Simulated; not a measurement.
# PBO4, PBE: a self-consistent calculation at fixed positions

Program: an electronic-structure code (development build), plane waves with its own PAW datasets. The cell is a known structure type with other elements put in, then strained and with its atoms displaced. It was generated, and needn't be a real material.

## Input

Lengths are in Å, energies in eV and positions fractional. Keys for the starting density, mixing and convergence are left out.

```yaml
crystal:
  lattice:
    - [0.078204, 4.326402, -0.001364]
    - [4.25964, 0.078204, 0.047846]
    - [2.132452, 2.203343, -3.095017]
  atoms:
    - { symbol: P, position: [0.004088, 0.976996, 0.007821] }
    - { symbol: B, position: [0.743269, 0.242511, 0.4938] }
    - { symbol: O, position: [0.38959, 0.293946, 0.714016] }
    - { symbol: O, position: [0.69822, 0.127541, 0.278333] }
    - { symbol: O, position: [0.876982, 0.98496, 0.729635] }
    - { symbol: O, position: [0.01799, 0.592178, 0.293138] }
kpoints:
  mp_grid: { grid: [5, 5, 6], shift: [0.0, 0.0, 0.0] }
magnetization:
  spin_polarized: false
scf:
  occupations: { method: methfessel_paxton, width: 0.2277 }
  lower_state_search: "off"
hamiltonian:
  pseudopotentials: { kind: paw }
  xc: pbe
basis:
  ecutwfc: 420
```

## Result

- Free energy: -3184.0608 eV per cell, -530.6768 eV per atom (its zero depends on the PAW datasets)
- Energy extrapolated to zero smearing: -3184.0608 eV per cell
- Valence electrons: 32
- k-points at the start of the run: 76
- Spin: not polarised

Electrons near each atom are the smooth valence density's integral over a sphere (radii in Å: P 1.39, B 1.15, O 0.95). The spheres may overlap, only waves up to 11 Å⁻¹ are summed, and the values aren't ionic charges.

| Atom | Electrons |
|---|---|
| P 1 | 9.11 |
| B 2 | 5.85 |
| O 3 | 6.04 |
| O 4 | 6.07 |
| O 5 | 6.05 |
| O 6 | 6.04 |

Long-wave Fourier components of the smooth valence density, as its integral over the cell times exp(-iG·r), in electrons:

| h k l | d, Å | Re | Im |
|---|---|---|---|
| 1 0 1 | 3.555 | 5.19 | -5.29 |
| 0 1 0 | 3.554 | 4.91 | -6.23 |
| 1 0 0 | 3.551 | 4.97 | 5.75 |
| 0 1 1 | 3.479 | 5.17 | 6.53 |
| 0 0 1 | 3.118 | -3.22 | -0.02 |
| 1 1 1 | 3.090 | 0.29 | -0.50 |
| 1 -1 0 | 2.980 | -0.52 | -0.06 |
| 1 1 0 | 2.212 | 0.97 | 11.4 |
| 1 1 2 | 2.178 | 0.88 | -10.7 |
| 1 -1 1 | 2.173 | 1.26 | 11.6 |
| 2 0 1 | 2.162 | -8.72 | -0.41 |
| 1 -1 -1 | 2.136 | 1.75 | -11.0 |
| 0 2 1 | 2.128 | -7.55 | 0.47 |
| 0 1 -1 | 1.885 | -1.65 | -1.47 |

This state isn't known to be the ground state.
